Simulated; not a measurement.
# Ni4Cl8Ga, r2SCAN: a self-consistent calculation at fixed positions

Program: an electronic-structure code (development build), plane waves with its own PAW datasets. The cell is a crystal's, with a point defect. It was generated, and needn't be a real material.

## Input

Lengths are in Å, energies in eV and positions fractional. Keys for the starting density, mixing and convergence are left out.

```yaml
crystal:
  lattice:
    - [7.183723, -0.040454, -0.018432]
    - [-3.626895, 6.244544, -0.076304]
    - [-0.003353, -2.155295, 6.051409]
  atoms:
    - { symbol: Ni, position: [0.050983, 0.037985, 0.033133] }
    - { symbol: Ni, position: [0.9381, 0.472769, 0.986071] }
    - { symbol: Ni, position: [0.557903, 0.038906, 0.966846] }
    - { symbol: Ni, position: [0.498822, 0.504159, 0.981334] }
    - { symbol: Cl, position: [0.148865, 0.240521, 0.798424] }
    - { symbol: Cl, position: [0.067858, 0.743515, 0.737746] }
    - { symbol: Cl, position: [0.66138, 0.249922, 0.733536] }
    - { symbol: Cl, position: [0.567413, 0.683659, 0.740095] }
    - { symbol: Cl, position: [0.408782, 0.284935, 0.262106] }
    - { symbol: Cl, position: [0.377104, 0.79962, 0.282146] }
    - { symbol: Cl, position: [0.883949, 0.253707, 0.265473] }
    - { symbol: Cl, position: [0.842419, 0.732341, 0.241151] }
    - { symbol: Ga, position: [0.20995, 0.964685, 0.442132] }
kpoints:
  mp_grid: { grid: [3, 3, 3], shift: [0.5, 0.5, 0.5] }
magnetization:
  spin_polarized: false
scf:
  occupations: { method: fermi_dirac, width: 0.0138 }
  lower_state_search: "off"
hamiltonian:
  pseudopotentials: { kind: paw }
  xc: r2scan
basis:
  ecutwfc: 500
```

## Result

- Free energy: -35844.2305 eV per cell, -2757.2485 eV per atom (its zero depends on the PAW datasets)
- Energy extrapolated to zero smearing: -35844.2201 eV per cell
- Valence electrons: 141
- k-points at the start of the run: 14
- Spin: not polarised

Electrons near each atom are the smooth valence density's integral over a sphere (radii in Å: Ni 1.38, Cl 1.28, Ga 1.40). The spheres may overlap, only waves up to 11 Å⁻¹ are summed, and the values aren't ionic charges.

| Atom | Electrons |
|---|---|
| Ni 1 | 17.27 |
| Ni 2 | 17.35 |
| Ni 3 | 17.08 |
| Ni 4 | 17.40 |
| Cl 5 | 6.25 |
| Cl 6 | 6.17 |
| Cl 7 | 6.34 |
| Cl 8 | 6.22 |
| Cl 9 | 6.20 |
| Cl 10 | 6.26 |
| Cl 11 | 6.17 |
| Cl 12 | 6.26 |
| Ga 13 | 11.90 |

Long-wave Fourier components of the smooth valence density, as its integral over the cell times exp(-iG·r), in electrons:

| h k l | d, Å | Re | Im |
|---|---|---|---|
| 1 -1 0 | 6.151 | 1.93 | -15.9 |
| 1 0 0 | 6.084 | 0.68 | -2.44 |
| 0 0 1 | 6.021 | 52.9 | -0.74 |
| 0 1 0 | 5.835 | 7.83 | -8.40 |
| 0 1 -1 | 5.190 | -12.1 | -4.77 |
| 1 -1 1 | 4.749 | -0.74 | 3.89 |
| 1 0 -1 | 4.744 | 4.03 | 21.6 |
| 1 -1 -1 | 3.963 | 6.31 | 11.9 |
| 1 0 1 | 3.929 | -6.60 | 8.61 |
| 0 1 1 | 3.608 | -9.21 | -20.2 |
| 2 -1 0 | 3.592 | -9.44 | -27.9 |
| 1 -2 1 | 3.478 | 2.24 | 4.88 |
| 1 1 -1 | 3.451 | 2.30 | 3.65 |
| 1 -2 0 | 3.438 | -7.04 | -9.22 |

This state isn't known to be the ground state.
